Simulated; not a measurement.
# Pr2Cu2Ga6, PBE: a self-consistent calculation at fixed positions

Program: an electronic-structure code (development build), plane waves with its own PAW datasets. The cell is a slab in vacuum. It was generated, and needn't be a real material.

## Input

Lengths are in Å, energies in eV and positions fractional. Keys for the starting density, mixing and convergence are left out.

```yaml
crystal:
  lattice:
    - [4.216867, 0.0, 0.0]
    - [-2.079284, -5.709233, 0.0]
    - [0.0, 0.0, 18.089864]
  atoms:
    - { symbol: Pr, position: [0.944885, 0.914543, 0.184953] }
    - { symbol: Pr, position: [0.105511, 0.25765, 0.407378] }
    - { symbol: Cu, position: [0.501329, 0.058772, 0.056164] }
    - { symbol: Cu, position: [0.635976, 0.347372, 0.279371] }
    - { symbol: Ga, position: [0.029578, 0.229847, 0.033218] }
    - { symbol: Ga, position: [0.273477, 0.54134, 0.246643] }
    - { symbol: Ga, position: [0.797907, 0.451288, 0.143193] }
    - { symbol: Ga, position: [0.767622, 0.668998, 0.352178] }
    - { symbol: Ga, position: [0.332857, 0.644544, 0.107839] }
    - { symbol: Ga, position: [0.479665, 0.915414, 0.332641] }
kpoints:
  mp_grid: { grid: [5, 3, 1], shift: [0.5, 0.0, 0.0] }
magnetization:
  spin_polarized: false
scf:
  occupations: { method: gaussian, width: 0.1358 }
  lower_state_search: "off"
hamiltonian:
  pseudopotentials: { kind: paw }
  xc: pbe
basis:
  ecutwfc: 420
```

## Result

- Free energy: -49815.3025 eV per cell, -4981.5302 eV per atom (its zero depends on the PAW datasets)
- Energy extrapolated to zero smearing: -49815.0923 eV per cell
- Valence electrons: 142
- k-points at the start of the run: 8
- Spin: not polarised

Electrons near each atom are the smooth valence density's integral over a sphere (radii in Å: Pr 1.40, Cu 1.40, Ga 1.40). The spheres may overlap, only waves up to 11 Å⁻¹ are summed, and the values aren't ionic charges.

| Atom | Electrons |
|---|---|
| Pr 1 | 10.46 |
| Pr 2 | 10.38 |
| Cu 3 | 18.59 |
| Cu 4 | 18.75 |
| Ga 5 | 12.05 |
| Ga 6 | 12.27 |
| Ga 7 | 12.29 |
| Ga 8 | 12.23 |
| Ga 9 | 12.30 |
| Ga 10 | 12.16 |

Long-wave Fourier components of the smooth valence density, as its integral over the cell times exp(-iG·r), in electrons:

| h k l | d, Å | Re | Im |
|---|---|---|---|
| 0 0 1 | 18.090 | 25.5 | -98.7 |
| 0 0 2 | 9.045 | -17.6 | -10.1 |
| 0 0 3 | 6.030 | 25.9 | -21.6 |
| 0 1 0 | 5.709 | -9.14 | -12.1 |
| 0 1 1 | 5.444 | 7.78 | 8.08 |
| 0 1 -1 | 5.444 | 8.42 | -24.7 |
| 0 1 2 | 4.828 | 24.9 | -13.9 |
| 0 1 -2 | 4.828 | 25.7 | -14.1 |
| 0 0 4 | 4.522 | -7.67 | -35.1 |
| 0 1 3 | 4.146 | 11.4 | -28.5 |
| 0 1 -3 | 4.146 | 16.6 | 6.53 |
| 1 0 0 | 3.962 | -16.3 | 8.22 |
| 1 -1 0 | 3.949 | -16.0 | 2.46 |
| 1 0 1 | 3.870 | 7.36 | 8.79 |

This state isn't known to be the ground state.
